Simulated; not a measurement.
# B2Pr, LDA with spin-orbit coupling: a self-consistent calculation at fixed positions

Program: an electronic-structure code (development build), plane waves with its own PAW datasets. The cell is a known structure type with other elements put in, then strained and with its atoms displaced. It was generated, and needn't be a real material.

## Input

Lengths are in Å, energies in eV and positions fractional. Keys for the starting density, mixing and convergence are left out.

```yaml
crystal:
  lattice:
    - [3.488454, 0.031925, -0.010047]
    - [-1.716579, 2.965666, -0.054315]
    - [-0.010847, -0.07397, 3.749622]
  atoms:
    - { symbol: B, position: [0.302578, 0.598255, 0.510783] }
    - { symbol: B, position: [0.623605, 0.333378, 0.490251] }
    - { symbol: Pr, position: [0.982164, 0.110842, 0.022871], spin: 2, spin_axis: [-0.00289, -0.01972, 0.9998] }
kpoints:
  mp_grid: { grid: [6, 6, 5], shift: [0.0, 0.5, 0.5] }
magnetization:
  noncollinear: true
  spin_orbit: true
scf:
  occupations: { method: methfessel_paxton, width: 0.2954 }
hamiltonian:
  pseudopotentials: { kind: paw_fr }
  xc: lda
basis:
  ecutwfc: 420
```

## Result

- Free energy: -7057.7008 eV per cell, -2352.5669 eV per atom (its zero depends on the PAW datasets)
- Energy extrapolated to zero smearing: -7057.6956 eV per cell
- Valence electrons: 19
- k-points at the start of the run: 180
- Spin: spinor wavefunctions
- Total spin moment of the cell: about (0.9, 1.3, 0.2) μB

Electrons near each atom are the smooth valence density's integral over a sphere (radii in Å: B 1.15, Pr 1.40). The spheres may overlap, only waves up to 11 Å⁻¹ are summed, and the values aren't ionic charges. The spin moments are the program's own, under a smooth weight round each atom that overlaps its neighbours', so an atom can show some of a neighbour's spin and they needn't add up to the total.

| Atom | Electrons | Spin moment (x, y, z), μB |
|---|---|---|
| B 1 | 2.95 | 0.03, 0.04, 0.01 |
| B 2 | 2.87 | 0.02, 0.03, 0.00 |
| Pr 3 | 10.77 | 0.74, 1.14, 0.16 |

Long-wave Fourier components of the smooth valence density, as its integral over the cell times exp(-iG·r), in electrons:

| h k l | d, Å | Re | Im |
|---|---|---|---|
| 0 0 1 | 3.747 | 3.65 | -1.08 |
| 1 0 0 | 3.034 | 4.15 | 0.26 |
| 1 -1 0 | 2.986 | 3.11 | 4.06 |
| 0 1 0 | 2.979 | 2.37 | -4.03 |
| 1 0 -1 | 2.387 | 4.37 | 1.15 |
| 0 1 -1 | 2.378 | 4.40 | -1.64 |
| 1 -1 1 | 2.353 | 3.14 | 2.18 |
| 1 0 1 | 2.330 | 4.42 | 0.14 |
| 1 -1 -1 | 2.318 | 2.53 | 2.77 |
| 0 1 1 | 2.288 | 3.19 | -2.24 |
| 0 0 2 | 1.874 | 2.37 | -0.49 |
| 2 -1 0 | 1.744 | 1.19 | 1.16 |
| 1 1 0 | 1.740 | 1.54 | -0.53 |
| 1 -2 0 | 1.713 | 0.32 | 1.15 |

This state isn't known to be the ground state. An open f shell has many self-consistent states, and a run often ends in a higher one.
